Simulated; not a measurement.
# Si2AsCr2, a composed functional: a self-consistent calculation at fixed positions

Program: an electronic-structure code (development build), plane waves with its own PAW datasets. The cell is a known structure type with other elements put in, at an estimated volume. It was generated, and needn't be a real material.

## Input

Lengths are in Å, energies in eV and positions fractional. Keys for the starting density, mixing and convergence are left out.

```yaml
crystal:
  lattice:
    - [0.0, 3.866424, 0.0]
    - [3.866424, 0.0, 0.0]
    - [1.933212, 1.933212, -5.26642]
  atoms:
    - { symbol: Si, position: [0.3861, 0.3861, 0.2278] }
    - { symbol: Si, position: [0.6139, 0.6139, 0.7722] }
    - { symbol: As, position: [0.0, 0.0, 0.0] }
    - { symbol: Cr, position: [0.75, 0.25, 0.5] }
    - { symbol: Cr, position: [0.25, 0.75, 0.5] }
kpoints:
  mp_grid: { grid: [3, 3, 2], shift: [0, 0, 0] }
magnetization:
  spin_polarized: false
scf:
  occupations: { method: fermi_dirac, width: 0.03 }
hamiltonian:
  pseudopotentials: { kind: paw }
  xc:
    exchange: pbe
    correlation: pbe
    exx: [{ coeff: 0.164, omega: 0.755 }, { coeff: 0.074 }]
basis:
  ecutwfc: 420
```

## Result

The hybrid ran on the mesh above. Its free energy and density were then corrected to a 5×5×4 mesh, by adding the change that a PBE run showed between the two meshes.

- Free energy: -12879.5206 eV per cell, -2575.9041 eV per atom (its zero depends on the PAW datasets)
- Valence electrons: 51
- k-points at the start of the run: 8
- Spin: not polarised

Electrons near each atom are the smooth valence density's integral over a sphere (radii in Å: Si 1.40, As 1.40, Cr 1.40). The spheres may overlap, only waves up to 11 Å⁻¹ are summed, and the values aren't ionic charges.

| Atom | Electrons |
|---|---|
| Si 1 | 3.68 |
| Si 2 | 3.68 |
| As 3 | 13.63 |
| Cr 4 | 13.60 |
| Cr 5 | 13.60 |

Long-wave Fourier components of the smooth valence density, as its integral over the cell times exp(-iG·r), in electrons:

| h k l | d, Å | Re | Im |
|---|---|---|---|
| 0 0 1 | 5.266 | -10.7 | 0.00 |
| 0 1 0 | 3.630 | 8.58 | 0.00 |
| 0 1 1 | 3.630 | 8.58 | 0.00 |
| 1 0 0 | 3.630 | 8.58 | 0.00 |
| 1 0 1 | 3.630 | 8.58 | 0.00 |
| 1 1 1 | 2.734 | -6.61 | 0.00 |
| 1 -1 0 | 2.734 | -6.59 | 0.00 |
| 0 0 2 | 2.633 | 24.8 | 0.00 |
| 0 1 2 | 2.599 | 9.76 | 0.00 |
| 0 1 -1 | 2.599 | 9.76 | 0.00 |
| 1 0 2 | 2.599 | 9.76 | 0.00 |
| 1 0 -1 | 2.599 | 9.76 | 0.00 |
| 1 1 0 | 2.426 | 24.4 | 0.00 |
| 1 1 2 | 2.426 | 24.5 | 0.00 |

This state isn't known to be the ground state.
